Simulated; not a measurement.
# ICs2Br6, a composed functional: a self-consistent calculation at fixed positions

Program: an electronic-structure code (development build), plane waves with its own PAW datasets. The cell is a known structure type with other elements put in, then strained and with its atoms displaced. It was generated, and needn't be a real material.

## Input

Lengths are in Å, energies in eV and positions fractional. Keys for the starting density, mixing and convergence are left out.

```yaml
crystal:
  lattice:
    - [-0.003165, 5.609772, 5.596223]
    - [5.614807, -0.014178, 5.607236]
    - [5.599312, 5.605289, 0.001318]
  atoms:
    - { symbol: I, position: [0.989869, 0.971914, 0.036107] }
    - { symbol: Cs, position: [0.21747, 0.279941, 0.258132] }
    - { symbol: Cs, position: [0.745029, 0.761999, 0.78317] }
    - { symbol: Br, position: [0.707063, 0.277737, 0.261683] }
    - { symbol: Br, position: [0.246451, 0.794683, 0.185004] }
    - { symbol: Br, position: [0.242866, 0.728731, 0.768768] }
    - { symbol: Br, position: [0.75195, 0.241917, 0.750406] }
    - { symbol: Br, position: [0.231627, 0.259232, 0.751224] }
    - { symbol: Br, position: [0.845193, 0.70865, 0.207837] }
kpoints:
  mp_grid: { grid: [3, 3, 3], shift: [0.5, 0.5, 0.0] }
magnetization:
  spin_polarized: false
scf:
  occupations: { method: fermi_dirac, width: 0.066 }
  lower_state_search: "off"
hamiltonian:
  pseudopotentials: { kind: paw }
  xc: { exchange: rpw86, correlation: lda }
basis:
  ecutwfc: 420
```

## Result

- Free energy: -36354.2960 eV per cell, -4039.3662 eV per atom (its zero depends on the PAW datasets)
- Energy extrapolated to zero smearing: -36354.2607 eV per cell
- Valence electrons: 77
- k-points at the start of the run: 14
- Spin: not polarised

Electrons near each atom are the smooth valence density's integral over a sphere (radii in Å: I 1.40, Cs 1.40, Br 1.40). The spheres may overlap, only waves up to 11 Å⁻¹ are summed, and the values aren't ionic charges.

| Atom | Electrons |
|---|---|
| I 1 | 15.13 |
| Cs 2 | 6.68 |
| Cs 3 | 6.67 |
| Br 4 | 6.01 |
| Br 5 | 6.22 |
| Br 6 | 6.05 |
| Br 7 | 6.02 |
| Br 8 | 6.01 |
| Br 9 | 6.23 |

Long-wave Fourier components of the smooth valence density, as its integral over the cell times exp(-iG·r), in electrons:

| h k l | d, Å | Re | Im |
|---|---|---|---|
| 0 1 0 | 6.491 | 11.9 | 1.90 |
| 1 0 0 | 6.474 | 18.6 | -0.12 |
| 1 1 1 | 6.470 | 14.3 | 0.45 |
| 0 0 1 | 6.468 | 19.4 | -2.36 |
| 1 0 1 | 5.615 | 12.7 | -4.80 |
| 0 1 1 | 5.609 | 12.0 | 7.08 |
| 1 1 0 | 5.601 | 12.3 | 5.35 |
| 1 -1 0 | 3.975 | 11.3 | -3.98 |
| 0 1 -1 | 3.969 | 12.6 | 8.00 |
| 1 2 1 | 3.968 | 12.1 | -1.31 |
| 2 1 1 | 3.962 | 13.4 | 3.44 |
| 1 1 2 | 3.961 | 12.4 | -5.98 |
| 1 0 -1 | 3.959 | 13.3 | 4.64 |
| 1 -1 1 | 3.390 | 4.92 | -4.02 |

This state isn't known to be the ground state.
